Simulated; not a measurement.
# Br6Y2, PBE: a self-consistent calculation at fixed positions

Program: an electronic-structure code (development build), plane waves with its own PAW datasets. The cell is a known structure type with other elements put in, at an estimated volume. It was generated, and needn't be a real material.

## Input

Lengths are in Å, energies in eV and positions fractional. Keys for the starting density, mixing and convergence are left out.

```yaml
crystal:
  lattice:
    - [4.005272, 0.0, 0.0]
    - [2.002636, -6.20051, 0.0]
    - [0.0, 0.0, -8.928944]
  atoms:
    - { symbol: Br, position: [0.5864, 0.8272, 0.75] }
    - { symbol: Br, position: [0.4136, 0.1728, 0.25] }
    - { symbol: Br, position: [0.1479, 0.7042, 0.4335] }
    - { symbol: Br, position: [0.8521, 0.2958, 0.9335] }
    - { symbol: Br, position: [0.8521, 0.2958, 0.5665] }
    - { symbol: Br, position: [0.1479, 0.7042, 0.0665] }
    - { symbol: "Y", position: [0.2432, 0.5136, 0.75] }
    - { symbol: "Y", position: [0.7568, 0.4864, 0.25] }
kpoints:
  mp_grid: { grid: [5, 3, 2], shift: [0.0, 0.5, 0.5] }
magnetization:
  spin_polarized: false
scf:
  occupations: { method: cold, width: 0.0338 }
  lower_state_search: "off"
hamiltonian:
  pseudopotentials: { kind: paw }
  xc: pbe
basis:
  ecutwfc: 420
```

## Result

- Free energy: -24411.1485 eV per cell, -3051.3936 eV per atom (its zero depends on the PAW datasets)
- Energy extrapolated to zero smearing: -24411.1485 eV per cell
- Valence electrons: 64
- k-points at the start of the run: 8
- Spin: not polarised

Electrons near each atom are the smooth valence density's integral over a sphere (radii in Å: Br 1.40, Y 1.40). The spheres may overlap, only waves up to 11 Å⁻¹ are summed, and the values aren't ionic charges.

| Atom | Electrons |
|---|---|
| Br 1 | 6.14 |
| Br 2 | 6.14 |
| Br 3 | 6.14 |
| Br 4 | 6.14 |
| Br 5 | 6.14 |
| Br 6 | 6.14 |
| Y 7 | 8.76 |
| Y 8 | 8.76 |

Long-wave Fourier components of the smooth valence density, as the integral over the cell of the density times exp(-iG·r), in electrons:

| h k l | d, Å | Re | Im |
|---|---|---|---|
| 0 1 0 | 6.200 | -18.5 | 0.00 |
| 0 1 1 | 5.093 | -2.56 | 0.00 |
| 0 1 -1 | 5.093 | 2.56 | 0.00 |
| 0 0 2 | 4.465 | -11.4 | 0.00 |
| 1 0 0 | 3.811 | 3.29 | 0.00 |
| 1 1 0 | 3.811 | 3.29 | 0.00 |
| 0 1 2 | 3.623 | 6.04 | 0.00 |
| 0 1 -2 | 3.623 | 6.04 | 0.00 |
| 1 0 1 | 3.505 | 3.37 | 0.00 |
| 1 0 -1 | 3.505 | -3.37 | 0.00 |
| 1 1 1 | 3.505 | -3.37 | 0.00 |
| 1 1 -1 | 3.505 | 3.37 | 0.00 |
| 0 2 0 | 3.100 | -2.85 | 0.00 |
| 0 2 1 | 2.929 | -5.20 | 0.00 |

This state isn't known to be the ground state.
